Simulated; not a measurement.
# NaO2Cu, HSE06: a self-consistent calculation at fixed positions

Program: an electronic-structure code (development build), plane waves with its own PAW datasets. The cell is strained, with displaced atoms. It was generated, and needn't be a real material.

## Input

Lengths are in Å, energies in eV and positions fractional. Keys for the starting density, mixing and convergence are left out.

```yaml
crystal:
  lattice:
    - [-0.004105, 2.763589, -0.002374]
    - [3.177854, -1.38654, -0.000794]
    - [-0.052564, 1.386406, -5.267591]
  atoms:
    - { symbol: Na, position: [0.552284, 0.470284, 0.483796] }
    - { symbol: O, position: [0.347717, 0.870194, 0.201219] }
    - { symbol: O, position: [0.64512, 0.094365, 0.787117] }
    - { symbol: Cu, position: [0.995134, 0.071783, 0.035071], spin: 1.0 }
kpoints:
  mp_grid: { grid: [4, 3, 2], shift: [0, 0, 0] }
magnetization:
  spin_polarized: true
scf:
  occupations: { method: gaussian, width: 0.2508 }
hamiltonian:
  pseudopotentials: { kind: paw }
  xc: hse06
basis:
  ecutwfc: 420
```

## Result

The hybrid ran on the mesh above. Its free energy and density were then corrected to a 7×6×4 mesh, by adding the change that a PBE run showed between the two meshes.

- Free energy: -9242.9253 eV per cell, -2310.7313 eV per atom (its zero depends on the PAW datasets)
- Valence electrons: 40
- k-points at the start of the run: 14
- Spin: collinear, with every site's spin moment under 0.01 μB

Electrons near each atom are the smooth valence density's integral over a sphere (radii in Å: Na 1.40, O 0.95, Cu 1.40). The spheres may overlap, only waves up to 11 Å⁻¹ are summed, and the values aren't ionic charges.

| Atom | Electrons |
|---|---|
| Na 1 | 8.41 |
| O 2 | 5.81 |
| O 3 | 5.62 |
| Cu 4 | 19.99 |

Long-wave Fourier components of the smooth valence density, as its integral over the cell times exp(-iG·r), in electrons:

| h k l | d, Å | Re | Im |
|---|---|---|---|
| 0 0 1 | 5.266 | 11.7 | -4.36 |
| 0 1 0 | 3.176 | 13.6 | -6.84 |
| 0 1 -1 | 2.730 | 16.2 | -2.79 |
| 0 1 1 | 2.709 | 23.6 | -5.71 |
| 0 0 2 | 2.633 | 11.3 | -5.00 |
| 1 -1 1 | 2.469 | 3.33 | 6.07 |
| 1 -1 0 | 2.463 | 9.36 | 3.70 |
| 1 0 0 | 2.462 | 2.69 | 2.22 |
| 1 0 1 | 2.460 | 11.6 | -4.23 |
| 1 -1 2 | 2.061 | 21.4 | -1.27 |
| 1 0 -1 | 2.055 | 20.1 | 0.52 |
| 1 0 2 | 2.051 | 5.86 | -3.89 |
| 1 -1 -1 | 2.051 | 4.17 | 10.6 |
| 0 1 -2 | 2.036 | 0.09 | -0.27 |

This state isn't known to be the ground state.
